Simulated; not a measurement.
# SiF6S2, Hartree-Fock: a self-consistent calculation at fixed positions

Program: an electronic-structure code (development build), plane waves with its own PAW datasets. The cell is a known structure type with other elements put in, at an estimated volume. It was generated, and needn't be a real material.

## Input

Lengths are in Å, energies in eV and positions fractional. Keys for the starting density, mixing and convergence are left out.

```yaml
crystal:
  lattice:
    - [6.319636, 0.0, 0.0]
    - [-3.159818, 5.472969, 0.0]
    - [0.0, 0.0, 5.233448]
  atoms:
    - { symbol: Si, position: [0.0, 0.0, 0.0] }
    - { symbol: F, position: [0.136, 0.864, 0.2] }
    - { symbol: F, position: [0.136, 0.272, 0.2] }
    - { symbol: F, position: [0.728, 0.864, 0.2] }
    - { symbol: F, position: [0.864, 0.136, 0.8] }
    - { symbol: F, position: [0.272, 0.136, 0.8] }
    - { symbol: F, position: [0.864, 0.728, 0.8] }
    - { symbol: S, position: [0.33333, 0.66667, 0.25] }
    - { symbol: S, position: [0.66667, 0.33333, 0.75] }
kpoints:
  mp_grid: { grid: [2, 2, 2], shift: [0, 0, 0] }
magnetization:
  spin_polarized: false
scf:
  occupations: { method: cold, width: 0.2317 }
hamiltonian:
  pseudopotentials: { kind: paw }
  xc: hf
basis:
  ecutwfc: 420
```

## Result

The hybrid ran on the mesh above. Its free energy and density were then corrected to a 4×4×4 mesh, by adding the change that a PBE run showed between the two meshes.

- Free energy: -7186.1944 eV per cell, -798.4660 eV per atom (its zero depends on the PAW datasets)
- Valence electrons: 58
- k-points at the start of the run: 4
- Spin: not polarised

Electrons near each atom are the smooth valence density's integral over a sphere (radii in Å: Si 1.40, F 0.96, S 1.32). The spheres may overlap, only waves up to 11 Å⁻¹ are summed, and the values aren't ionic charges.

| Atom | Electrons |
|---|---|
| Si 1 | 5.10 |
| F 2 | 6.82 |
| F 3 | 6.82 |
| F 4 | 6.82 |
| F 5 | 6.82 |
| F 6 | 6.82 |
| F 7 | 6.82 |
| S 8 | 4.50 |
| S 9 | 4.50 |

Long-wave Fourier components of the smooth valence density, as its integral over the cell times exp(-iG·r), in electrons:

| h k l | d, Å | Re | Im |
|---|---|---|---|
| 0 1 0 | 5.473 | 13.4 | 0.00 |
| 1 0 0 | 5.473 | 13.4 | 0.00 |
| 1 -1 0 | 5.473 | 13.4 | 0.00 |
| 0 0 1 | 5.233 | 14.2 | 0.00 |
| 0 1 1 | 3.782 | 17.0 | 0.00 |
| 0 1 -1 | 3.782 | -5.73 | 0.00 |
| 1 0 1 | 3.782 | -5.73 | 0.00 |
| 1 0 -1 | 3.782 | 17.0 | 0.00 |
| 1 -1 1 | 3.782 | 17.0 | 0.00 |
| 1 -1 -1 | 3.782 | -5.73 | 0.00 |
| 1 1 0 | 3.160 | -1.47 | 0.00 |
| 1 -2 0 | 3.160 | -1.47 | 0.00 |
| 2 -1 0 | 3.160 | -1.47 | 0.00 |
| 0 2 0 | 2.736 | -14.8 | 0.00 |

This state isn't known to be the ground state.
